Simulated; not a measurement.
# PbOYb3, PBE0: a self-consistent calculation at fixed positions

Program: an electronic-structure code (development build), plane waves with its own PAW datasets. The cell is strained, with displaced atoms. It was generated, and needn't be a real material.

## Input

Lengths are in Å, energies in eV and positions fractional. Keys for the starting density, mixing and convergence are left out.

```yaml
crystal:
  lattice:
    - [4.79663, 0.015623, -0.008708]
    - [0.015623, 4.779921, -0.002592]
    - [-0.008708, -0.002592, 4.786393]
  atoms:
    - { symbol: Pb, position: [0.985429, 0.007297, 6.0e-05] }
    - { symbol: O, position: [0.492419, 0.525201, 0.486031] }
    - { symbol: Yb, position: [0.016012, 0.47946, 0.479994], spin: 1.0 }
    - { symbol: Yb, position: [0.488235, 0.002552, 0.491743], spin: 1.0 }
    - { symbol: Yb, position: [0.481021, 0.513377, 0.002686], spin: 1.0 }
kpoints:
  mp_grid: { grid: [2, 2, 2], shift: [0, 0, 0] }
magnetization:
  spin_polarized: true
scf:
  occupations: { method: fermi_dirac }
hamiltonian:
  pseudopotentials: { kind: paw }
  xc: pbe0
basis:
  ecutwfc: 420
```

## Result

The hybrid ran on the mesh above. Its free energy and density were then corrected to a 4×4×4 mesh, by adding the change that a PBE run showed between the two meshes.

- Free energy: -53854.0514 eV per cell, -10770.8103 eV per atom (its zero depends on the PAW datasets)
- Valence electrons: 92
- k-points at the start of the run: 8
- Spin: collinear
- Total spin moment of the cell: about 0.2 μB

Electrons near each atom are the smooth valence density's integral over a sphere (radii in Å: Pb 1.40, O 0.95, Yb 1.40). The spheres may overlap, only waves up to 11 Å⁻¹ are summed, and the values aren't ionic charges. The spin moments are the program's own, from other spheres that don't overlap.

| Atom | Electrons | Spin moment, μB |
|---|---|---|
| Pb 1 | 12.24 | 0.09 |
| O 2 | 5.74 | 0.01 |
| Yb 3 | 22.22 | 0.02 |
| Yb 4 | 22.22 | 0.02 |
| Yb 5 | 22.21 | 0.02 |

Long-wave Fourier components of the smooth valence density, as its integral over the cell times exp(-iG·r), in electrons:

| h k l | d, Å | Re | Im |
|---|---|---|---|
| 1 0 0 | 4.796 | -14.7 | -5.22 |
| 0 0 1 | 4.786 | -14.6 | -4.43 |
| 0 1 0 | 4.780 | -14.5 | -0.87 |
| 1 1 0 | 3.397 | -4.33 | -1.05 |
| 1 0 -1 | 3.394 | -3.74 | 2.55 |
| 0 1 -1 | 3.384 | -4.37 | 0.85 |
| 1 0 1 | 3.382 | -4.46 | 1.40 |
| 0 1 1 | 3.380 | -4.84 | 4.83 |
| 1 -1 0 | 3.375 | -4.36 | 8.16 |
| 1 1 -1 | 2.775 | 49.8 | 0.56 |
| 1 1 1 | 2.766 | 49.4 | 4.82 |
| 1 -1 -1 | 2.760 | 48.2 | -1.00 |
| 1 -1 1 | 2.756 | 49.2 | 3.18 |
| 2 0 0 | 2.398 | 51.3 | 4.01 |

This state isn't known to be the ground state.
